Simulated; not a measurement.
# Ti2O4, HSE06: a self-consistent calculation at fixed positions

Program: an electronic-structure code (development build), plane waves with its own PAW datasets. The cell is strained, with displaced atoms. It was generated, and needn't be a real material.

## Input

Lengths are in Å, energies in eV and positions fractional. Keys for the starting density, mixing and convergence are left out.

```yaml
crystal:
  lattice:
    - [-2.00750712, 1.87549687, 4.79376419]
    - [1.94377276, -1.99655407, 4.81654867]
    - [1.90508582, 1.89413277, -4.84188157]
  atoms:
    - { symbol: Ti, position: [0.00229092, 0.00674728, 0.01330357], spin: 1.0 }
    - { symbol: Ti, position: [0.75575135, 0.2493917, 0.50762568], spin: 1.0 }
    - { symbol: O, position: [0.17701118, 0.18510199, 0.00561756] }
    - { symbol: O, position: [0.93208652, 0.43090591, 0.50949893] }
    - { symbol: O, position: [0.57445326, 0.07729797, 0.50715041] }
    - { symbol: O, position: [0.81877139, 0.81892482, 0.99486871] }
kpoints:
  mp_grid: { grid: [3, 3, 4], shift: [0, 0, 0] }
magnetization:
  spin_polarized: true
scf:
  occupations: { method: fermi_dirac, width: 0.0812 }
hamiltonian:
  pseudopotentials: { kind: paw }
  xc: hse06
basis:
  ecutwfc: 420
```

## Result

The hybrid ran on the mesh above. Its free energy and density were then corrected to a 5×5×7 mesh, by adding the change that a PBE run showed between the two meshes.

- Free energy: -7272.1461 eV per cell, -1212.0243 eV per atom (its zero depends on the PAW datasets)
- Valence electrons: 48
- k-points at the start of the run: 19
- Spin: collinear, with every site's spin moment under 0.01 μB

Electrons near each atom are the smooth valence density's integral over a sphere (radii in Å: Ti 1.40, O 0.95). The spheres may overlap, only waves up to 11 Å⁻¹ are summed, and the values aren't ionic charges.

| Atom | Electrons |
|---|---|
| Ti 1 | 12.70 |
| Ti 2 | 12.80 |
| O 3 | 5.93 |
| O 4 | 5.92 |
| O 5 | 5.95 |
| O 6 | 5.93 |

Long-wave Fourier components of the smooth valence density, as its integral over the cell times exp(-iG·r), in electrons:

| h k l | d, Å | Re | Im |
|---|---|---|---|
| 1 1 -1 | 4.804 | -0.14 | 0.13 |
| 1 0 -1 | 3.587 | 12.8 | -11.8 |
| 0 1 0 | 3.552 | 11.9 | -12.8 |
| 0 1 -1 | 3.536 | 11.8 | 12.7 |
| 1 0 0 | 3.475 | 12.5 | 12.0 |
| 1 -1 0 | 2.765 | 0.00 | 0.62 |
| 0 0 1 | 2.620 | -0.01 | 0.18 |
| 2 1 -2 | 2.478 | -1.66 | -1.29 |
| 1 2 -2 | 2.471 | -1.58 | 2.26 |
| 1 2 -1 | 2.443 | -1.89 | -1.73 |
| 2 1 -1 | 2.409 | -1.68 | 1.65 |
| 0 2 -1 | 2.406 | 2.26 | 0.44 |
| 2 2 -2 | 2.402 | 7.83 | 0.46 |
| 2 0 -1 | 2.388 | 2.37 | 0.00 |

This state isn't known to be the ground state. A hybrid can settle in a wrong state on a partly filled d or f shell, so these values are doubtful.
